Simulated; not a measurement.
# Be2Ho2Se, PBEsol: a self-consistent calculation at fixed positions

Program: an electronic-structure code (development build), plane waves with its own PAW datasets. The cell is a known structure type with other elements put in, at an estimated volume. It was generated, and needn't be a real material.

## Input

Lengths are in Å, energies in eV and positions fractional. Keys for the starting density, mixing and convergence are left out.

```yaml
crystal:
  lattice:
    - [3.867713, 0.0, 0.0]
    - [-1.933856, 3.349539, 0.0]
    - [0.0, 0.0, 6.873902]
  atoms:
    - { symbol: Be, position: [0.3333, 0.6667, 0.62] }
    - { symbol: Be, position: [0.6667, 0.3333, 0.38] }
    - { symbol: Ho, position: [0.3333, 0.6667, 0.29], spin: 4, spin_axis: [1.0, 0.0, 0.0] }
    - { symbol: Ho, position: [0.6667, 0.3333, 0.71], spin: 4, spin_axis: [-0.5, 0.86602, 0.0] }
    - { symbol: Se, position: [0.0, 0.0, 0.0] }
kpoints:
  mp_grid: { grid: [5, 5, 3], shift: [0.0, 0.0, 0.0] }
magnetization:
  noncollinear: true
  spin_orbit: false
scf:
  occupations: { method: fermi_dirac }
hamiltonian:
  pseudopotentials: { kind: paw }
  xc: pbesol
basis:
  ecutwfc: 420
```

## Result

- Free energy: -28017.2622 eV per cell, -5603.4524 eV per atom (its zero depends on the PAW datasets)
- Energy extrapolated to zero smearing: -28017.1238 eV per cell
- Valence electrons: 62
- k-points at the start of the run: 24
- Spin: spinor wavefunctions
- Total spin moment of the cell: about (0.0, 0.0, 0.0) μB

Electrons near each atom are the smooth valence density's integral over a sphere (radii in Å: Be 1.31, Ho 1.40, Se 1.40). The spheres may overlap, only waves up to 11 Å⁻¹ are summed, and the values aren't ionic charges. The spin moments are the program's own, under a smooth weight round each atom that overlaps its neighbours', so an atom can show some of a neighbour's spin and they needn't add up to the total.

| Atom | Electrons | Spin moment (x, y, z), μB |
|---|---|---|
| Be 1 | 2.33 | 0.01, -0.01, 0.00 |
| Be 2 | 2.33 | -0.01, 0.01, 0.00 |
| Ho 3 | 19.27 | 3.02, -1.74, 0.00 |
| Ho 4 | 19.27 | -3.02, 1.74, 0.00 |
| Se 5 | 15.02 | 0.00, 0.00, 0.00 |

Long-wave Fourier components of the smooth valence density, as its integral over the cell times exp(-iG·r), in electrons:

| h k l | d, Å | Re | Im |
|---|---|---|---|
| 0 0 1 | 6.874 | 2.85 | 0.00 |
| 0 0 2 | 3.437 | -13.7 | 0.00 |
| 0 1 0 | 3.349 | -3.64 | 0.00 |
| 1 0 0 | 3.349 | -3.64 | 0.00 |
| 1 -1 0 | 3.349 | -3.65 | 0.00 |
| 0 1 1 | 3.011 | 36.7 | 0.00 |
| 0 1 -1 | 3.011 | -7.25 | 0.00 |
| 1 0 1 | 3.011 | -7.25 | 0.00 |
| 1 0 -1 | 3.011 | 36.7 | 0.00 |
| 1 -1 1 | 3.011 | 36.7 | 0.00 |
| 1 -1 -1 | 3.011 | -7.24 | 0.00 |
| 0 1 2 | 2.399 | 10.0 | 0.00 |
| 0 1 -2 | 2.399 | 28.1 | 0.00 |
| 1 0 2 | 2.399 | 28.1 | 0.00 |

This state isn't known to be the ground state. An open f shell has many self-consistent states, and a run often ends in a higher one.
